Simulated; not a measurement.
# S8B4Ba2, r2SCAN: a self-consistent calculation at fixed positions

Program: an electronic-structure code (development build), plane waves with its own PAW datasets. The cell is strained, with displaced atoms. It was generated, and needn't be a real material.

## Input

Lengths are in Å, energies in eV and positions fractional. Keys for the starting density, mixing and convergence are left out.

```yaml
crystal:
  lattice:
    - [6.651463, 0.164752, -0.049813]
    - [3.131154, -7.769471, -0.038773]
    - [2.201157, 0.043528, -5.904049]
  atoms:
    - { symbol: S, position: [0.280501, 0.026238, 0.757864] }
    - { symbol: S, position: [0.30346, 0.971492, 0.256851] }
    - { symbol: B, position: [0.870212, 0.734229, 0.629623] }
    - { symbol: B, position: [0.597035, 0.267997, 0.125928] }
    - { symbol: B, position: [0.453345, 0.039686, 0.939562] }
    - { symbol: B, position: [0.488162, 0.96226, 0.441953] }
    - { symbol: S, position: [0.427152, 0.273583, 0.952787] }
    - { symbol: S, position: [0.704124, 0.727144, 0.447027] }
    - { symbol: Ba, position: [0.89263, 0.306091, 0.537558] }
    - { symbol: Ba, position: [0.204591, 0.693837, 0.034015] }
    - { symbol: S, position: [0.691181, 0.094581, 0.32931] }
    - { symbol: S, position: [0.778842, 0.898332, 0.832002] }
    - { symbol: S, position: [0.143051, 0.574085, 0.575952] }
    - { symbol: S, position: [0.711484, 0.434739, 0.075736] }
kpoints:
  mp_grid: { grid: [3, 3, 3], shift: [0.0, 0.0, 0.5] }
magnetization:
  spin_polarized: false
scf:
  occupations: { method: fermi_dirac }
  lower_state_search: "off"
hamiltonian:
  pseudopotentials: { kind: paw }
  xc: r2scan
basis:
  ecutwfc: 500
```

## Result

- Free energy: -19817.4466 eV per cell, -1415.5319 eV per atom (its zero depends on the PAW datasets)
- Energy extrapolated to zero smearing: -19817.4466 eV per cell
- Valence electrons: 80
- k-points at the start of the run: 14
- Spin: not polarised

Electrons near each atom are the smooth valence density's integral over a sphere (radii in Å: S 1.32, B 1.15, Ba 1.40). The spheres may overlap, only waves up to 11 Å⁻¹ are summed, and the values aren't ionic charges.

| Atom | Electrons |
|---|---|
| S 1 | 5.55 |
| S 2 | 5.52 |
| B 3 | 3.32 |
| B 4 | 3.30 |
| B 5 | 3.09 |
| B 6 | 3.04 |
| S 7 | 5.67 |
| S 8 | 5.56 |
| Ba 9 | 7.30 |
| Ba 10 | 7.30 |
| S 11 | 5.58 |
| S 12 | 5.63 |
| S 13 | 5.51 |
| S 14 | 5.53 |

Long-wave Fourier components of the smooth valence density, as the integral over the cell of the density times exp(-iG·r), in electrons:

| h k l | d, Å | Re | Im |
|---|---|---|---|
| 0 1 0 | 7.845 | 6.77 | 0.55 |
| 0 0 1 | 5.887 | 0.20 | 0.02 |
| 1 0 0 | 5.870 | -4.57 | 3.25 |
| 1 1 0 | 5.682 | -4.28 | 3.07 |
| 1 0 1 | 5.098 | -6.87 | -2.19 |
| 1 1 1 | 4.984 | 6.16 | 1.54 |
| 0 1 1 | 4.718 | -2.12 | -1.92 |
| 0 1 -1 | 4.700 | 1.85 | -1.79 |
| 1 -1 0 | 4.098 | -13.4 | -7.92 |
| 0 2 0 | 3.922 | -0.88 | -0.03 |
| 1 2 0 | 3.909 | -13.1 | -7.53 |
| 1 -1 1 | 3.802 | 0.61 | -4.86 |
| 1 2 1 | 3.663 | 0.25 | 3.97 |
| 1 0 -1 | 3.598 | -10.2 | -11.7 |

This state isn't known to be the ground state.
